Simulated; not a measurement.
# Zr4P4, r2SCAN: a self-consistent calculation at fixed positions

Program: an electronic-structure code (development build), plane waves with its own PAW datasets. The cell is strained, with displaced atoms. It was generated, and needn't be a real material.

## Input

Lengths are in Å, energies in eV and positions fractional. Keys for the starting density, mixing and convergence are left out.

```yaml
crystal:
  lattice:
    - [-2.633119, 0.048733, 2.545654]
    - [2.665168, -5.21196, 2.480235]
    - [2.775948, 5.420208, 2.78595]
  atoms:
    - { symbol: Zr, position: [0.960813, 0.950436, 0.003245] }
    - { symbol: Zr, position: [0.88974, 0.496445, 0.496975] }
    - { symbol: Zr, position: [0.518255, 0.018382, 0.51776] }
    - { symbol: Zr, position: [0.543638, 0.52783, 0.009365] }
    - { symbol: P, position: [0.980662, 0.241595, 0.789217] }
    - { symbol: P, position: [0.92164, 0.786343, 0.300557] }
    - { symbol: P, position: [0.461098, 0.224247, 0.274753] }
    - { symbol: P, position: [0.464372, 0.775041, 0.773357] }
kpoints:
  mp_grid: { grid: [5, 3, 3], shift: [0.0, 0.5, 0.0] }
magnetization:
  spin_polarized: false
scf:
  occupations: { method: fermi_dirac }
  lower_state_search: "off"
hamiltonian:
  pseudopotentials: { kind: paw }
  xc: r2scan
basis:
  ecutwfc: 500
```

## Result

- Free energy: -19826.0812 eV per cell, -2478.2601 eV per atom (its zero depends on the PAW datasets)
- Energy extrapolated to zero smearing: -19826.0270 eV per cell
- Valence electrons: 68
- k-points at the start of the run: 23
- Spin: not polarised

Electrons near each atom are the smooth valence density's integral over a sphere (radii in Å: Zr 1.40, P 1.39). The spheres may overlap, only waves up to 11 Å⁻¹ are summed, and the values aren't ionic charges.

| Atom | Electrons |
|---|---|
| Zr 1 | 10.31 |
| Zr 2 | 10.06 |
| Zr 3 | 10.36 |
| Zr 4 | 10.10 |
| P 5 | 4.83 |
| P 6 | 5.15 |
| P 7 | 4.94 |
| P 8 | 5.07 |

Long-wave Fourier components of the smooth valence density, as the integral over the cell of the density times exp(-iG·r), in electrons:

| h k l | d, Å | Re | Im |
|---|---|---|---|
| 0 0 1 | 6.327 | -0.24 | 0.23 |
| 0 1 0 | 6.002 | 2.00 | 3.29 |
| 0 1 -1 | 5.309 | -0.46 | 3.91 |
| 0 1 1 | 3.780 | -0.27 | 4.78 |
| 1 0 0 | 3.659 | -1.79 | 9.70 |
| 0 1 -2 | 3.276 | -1.33 | 3.13 |
| 1 -1 0 | 3.186 | 2.04 | -4.66 |
| 1 0 -1 | 3.185 | 0.68 | -1.43 |
| 0 0 2 | 3.163 | 17.5 | 1.47 |
| 1 0 1 | 3.151 | 2.30 | -2.05 |
| 0 2 -1 | 3.139 | -1.20 | 2.65 |
| 1 1 0 | 3.067 | -0.74 | -2.17 |
| 1 -1 1 | 3.053 | 15.1 | 0.95 |
| 0 2 0 | 3.001 | 14.8 | 0.98 |

This state isn't known to be the ground state.
